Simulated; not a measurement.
# InO2Er2, r2SCAN: a self-consistent calculation at fixed positions

Program: an electronic-structure code (development build), plane waves with its own PAW datasets. The cell is a known structure type with other elements put in, at an estimated volume. It was generated, and needn't be a real material.

## Input

Lengths are in Å, energies in eV and positions fractional. Keys for the starting density, mixing and convergence are left out.

```yaml
crystal:
  lattice:
    - [1.908127, 3.304971, 0.0]
    - [-1.908127, 3.304971, 0.0]
    - [0.0, 0.0, 6.795387]
  atoms:
    - { symbol: In, position: [0.0, 0.0, 0.0] }
    - { symbol: O, position: [0.3333, 0.3334, 0.62] }
    - { symbol: O, position: [0.6667, 0.6666, 0.38] }
    - { symbol: Er, position: [0.3333, 0.3334, 0.29] }
    - { symbol: Er, position: [0.6667, 0.6666, 0.71] }
kpoints:
  mp_grid: { grid: [5, 5, 3], shift: [0.0, 0.0, 0.5] }
magnetization:
  spin_polarized: false
scf:
  occupations: { method: fermi_dirac }
  lower_state_search: standard
hamiltonian:
  pseudopotentials: { kind: paw }
  xc: r2scan
basis:
  ecutwfc: 500
```

## Result

- Free energy: -30948.2099 eV per cell, -6189.6420 eV per atom (its zero depends on the PAW datasets)
- Energy extrapolated to zero smearing: -30947.8915 eV per cell
- Valence electrons: 69
- k-points at the start of the run: 24
- Spin: not polarised

Electrons near each atom are the smooth valence density's integral over a sphere (radii in Å: In 1.40, O 0.95, Er 1.40). The spheres may overlap, only waves up to 11 Å⁻¹ are summed, and the values aren't ionic charges.

| Atom | Electrons |
|---|---|
| In 1 | 11.65 |
| O 2 | 5.72 |
| O 3 | 5.72 |
| Er 4 | 20.16 |
| Er 5 | 20.16 |

Long-wave Fourier components of the smooth valence density, as its integral over the cell times exp(-iG·r), in electrons:

| h k l | d, Å | Re | Im |
|---|---|---|---|
| 0 0 1 | 6.795 | -6.77 | 0.00 |
| 0 0 2 | 3.398 | -18.5 | 0.00 |
| 0 1 0 | 3.305 | -12.1 | 0.00 |
| 1 0 0 | 3.305 | -12.1 | 0.00 |
| 1 1 0 | 3.305 | -12.1 | 0.00 |
| 0 1 1 | 2.972 | -4.46 | 0.00 |
| 0 1 -1 | 2.972 | 33.2 | 0.00 |
| 1 0 1 | 2.972 | -4.47 | 0.00 |
| 1 0 -1 | 2.972 | 33.2 | 0.00 |
| 1 1 1 | 2.972 | 33.2 | 0.00 |
| 1 1 -1 | 2.972 | -4.47 | 0.00 |
| 0 1 2 | 2.369 | 19.9 | 0.00 |
| 0 1 -2 | 2.369 | 12.7 | 0.00 |
| 1 0 2 | 2.369 | 19.9 | 0.00 |

This state isn't known to be the ground state.
